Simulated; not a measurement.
# Rh3HoH2, PBE +U: a self-consistent calculation at fixed positions

Program: an electronic-structure code (development build), plane waves with its own PAW datasets. The cell is a known structure type with other elements put in, then strained and with its atoms displaced. It was generated, and needn't be a real material.

## Input

Lengths are in Å, energies in eV and positions fractional. Keys for the starting density, mixing and convergence are left out.

```yaml
crystal:
  lattice:
    - [5.424149, 0.063395, 0.021007]
    - [-2.657173, 4.717828, -0.029881]
    - [0.012034, -0.012818, 3.126006]
  atoms:
    - { symbol: Rh, position: [0.510709, 0.968829, 0.509234], spin: 1.0 }
    - { symbol: Rh, position: [0.477605, 0.473182, 0.531588], spin: -1.0 }
    - { symbol: Rh, position: [0.992432, 0.51238, 0.524269], spin: 1.0 }
    - { symbol: Ho, position: [0.986153, 0.989536, 0.046598], spin: -4.0 }
    - { symbol: H, position: [0.33886, 0.666935, 0.961942] }
    - { symbol: H, position: [0.660785, 0.347204, 0.987874] }
kpoints:
  mp_grid: { grid: [4, 4, 6], shift: [0.5, 0.5, 0.5] }
magnetization:
  spin_polarized: true
scf:
  occupations: { method: fermi_dirac, width: 0.0754 }
hamiltonian:
  pseudopotentials: { kind: paw }
  xc: pbe
  hubbard:
    projectors: all-electron-ortho-atomic
    sites: [{ species: Ho, l: f, u_eff: 2.76 }]
basis:
  ecutwfc: 420
```

## Result

- Free energy: -30559.8313 eV per cell, -5093.3052 eV per atom (its zero depends on the PAW datasets)
- Energy extrapolated to zero smearing: -30559.7726 eV per cell
- Valence electrons: 74
- k-points at the start of the run: 48
- Spin: collinear
- Total spin moment of the cell: about -4.0 μB

Electrons near each atom are the smooth valence density's integral over a sphere (radii in Å: Rh 1.40, Ho 1.40, H 0.66). The spheres may overlap, only waves up to 11 Å⁻¹ are summed, and the values aren't ionic charges. The spin moments are the program's own, from other spheres that don't overlap.

| Atom | Electrons | Spin moment, μB |
|---|---|---|
| Rh 1 | 16.19 | 0.00 |
| Rh 2 | 16.21 | 0.00 |
| Rh 3 | 16.17 | 0.00 |
| Ho 4 | 18.83 | -3.92 |
| H 5 | 0.56 | 0.00 |
| H 6 | 0.54 | 0.00 |

Eigenvalues of the Hubbard occupation matrices (spin up; spin down):

- Ho 4 4f: 0.02 0.03 0.04 0.06 1.00 1.00 1.00; 1.00 1.00 1.00 1.00 1.00 1.00 1.00

Long-wave Fourier components of the smooth valence density, as its integral over the cell times exp(-iG·r), in electrons:

| h k l | d, Å | Re | Im |
|---|---|---|---|
| 1 0 0 | 4.757 | 2.26 | 1.14 |
| 0 1 0 | 4.748 | 2.09 | 2.62 |
| 1 -1 0 | 4.663 | 2.89 | 1.83 |
| 0 0 1 | 3.126 | -18.4 | 0.75 |
| 1 1 0 | 2.762 | 3.21 | 3.95 |
| 2 -1 0 | 2.712 | 3.33 | -4.58 |
| 1 -2 0 | 2.707 | 4.71 | 7.79 |
| 0 1 -1 | 2.621 | 19.9 | 6.06 |
| 1 0 1 | 2.616 | 20.7 | -3.30 |
| 1 -1 1 | 2.610 | 20.2 | -4.47 |
| 1 0 -1 | 2.609 | 19.6 | 5.75 |
| 0 1 1 | 2.601 | 20.2 | -6.52 |
| 1 -1 -1 | 2.583 | 19.8 | 2.80 |
| 2 0 0 | 2.379 | 35.4 | 3.93 |

This state isn't known to be the ground state. An open f shell has many self-consistent states, and a run often ends in a higher one.
